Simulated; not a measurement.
# AuGd2Si4Al6, r2SCAN: a self-consistent calculation at fixed positions

Program: an electronic-structure code (development build), plane waves with its own PAW datasets. The cell is disordered. It was generated, and needn't be a real material.

## Input

Lengths are in Å, energies in eV and positions fractional. Keys for the starting density, mixing and convergence are left out.

```yaml
crystal:
  lattice:
    - [6.288732, 0.275341, 3.63398]
    - [-0.064898, 6.53474, 0.535747]
    - [-1.068204, -0.348282, 5.73588]
  atoms:
    - { symbol: Au, position: [0.933422, 0.256483, 0.623763] }
    - { symbol: Gd, position: [0.176877, 0.574238, 0.246721] }
    - { symbol: Gd, position: [0.913749, 0.800729, 0.817981] }
    - { symbol: Si, position: [0.594515, 0.471266, 0.941255] }
    - { symbol: Si, position: [0.88688, 0.387828, 0.061071] }
    - { symbol: Si, position: [0.244594, 0.241893, 0.758024] }
    - { symbol: Si, position: [0.129802, 0.12842, 0.183119] }
    - { symbol: Al, position: [0.498221, 0.789422, 0.743514] }
    - { symbol: Al, position: [0.591924, 0.695806, 0.289212] }
    - { symbol: Al, position: [0.292819, 0.952675, 0.461484] }
    - { symbol: Al, position: [0.602911, 0.11808, 0.121236] }
    - { symbol: Al, position: [0.62455, 0.337758, 0.473194] }
    - { symbol: Al, position: [0.812627, 0.959453, 0.372432] }
kpoints:
  mp_grid: { grid: [3, 3, 3], shift: [0.5, 0.5, 0.5] }
magnetization:
  spin_polarized: false
scf:
  occupations: { method: fermi_dirac, width: 0.012 }
  lower_state_search: standard
hamiltonian:
  pseudopotentials: { kind: paw }
  xc: r2scan
basis:
  ecutwfc: 500
```

## Result

- Free energy: -37637.1972 eV per cell, -2895.1690 eV per atom (its zero depends on the PAW datasets)
- Energy extrapolated to zero smearing: -37637.1962 eV per cell
- Valence electrons: 89
- k-points at the start of the run: 14
- Spin: not polarised

Electrons near each atom are the smooth valence density's integral over a sphere (radii in Å: Au 1.40, Gd 1.40, Si 1.40, Al 1.40). The spheres may overlap, only waves up to 11 Å⁻¹ are summed, and the values aren't ionic charges.

| Atom | Electrons |
|---|---|
| Au 1 | 18.00 |
| Gd 2 | 15.85 |
| Gd 3 | 15.90 |
| Si 4 | 3.44 |
| Si 5 | 3.44 |
| Si 6 | 3.20 |
| Si 7 | 3.38 |
| Al 8 | 1.98 |
| Al 9 | 2.29 |
| Al 10 | 2.23 |
| Al 11 | 2.13 |
| Al 12 | 2.14 |
| Al 13 | 2.20 |

Long-wave Fourier components of the smooth valence density, as its integral over the cell times exp(-iG·r), in electrons:

| h k l | d, Å | Re | Im |
|---|---|---|---|
| 1 0 0 | 6.846 | 31.1 | 3.38 |
| 0 1 0 | 6.541 | -8.44 | -0.88 |
| 0 0 1 | 5.517 | -2.88 | 6.86 |
| 1 0 1 | 5.217 | -24.7 | 12.7 |
| 1 1 0 | 4.894 | 2.81 | 6.09 |
| 1 -1 0 | 4.580 | -4.12 | 12.0 |
| 0 1 -1 | 4.218 | -6.24 | 0.14 |
| 0 1 1 | 4.216 | 2.96 | 25.7 |
| 1 1 1 | 4.182 | 5.06 | 12.8 |
| 1 -1 1 | 3.983 | 14.7 | 2.81 |
| 1 0 -1 | 3.736 | 14.9 | -11.4 |
| 2 0 1 | 3.465 | -29.1 | 14.1 |
| 2 0 0 | 3.423 | 6.25 | 7.88 |
| 1 1 -1 | 3.296 | -13.3 | 11.7 |

This state isn't known to be the ground state.
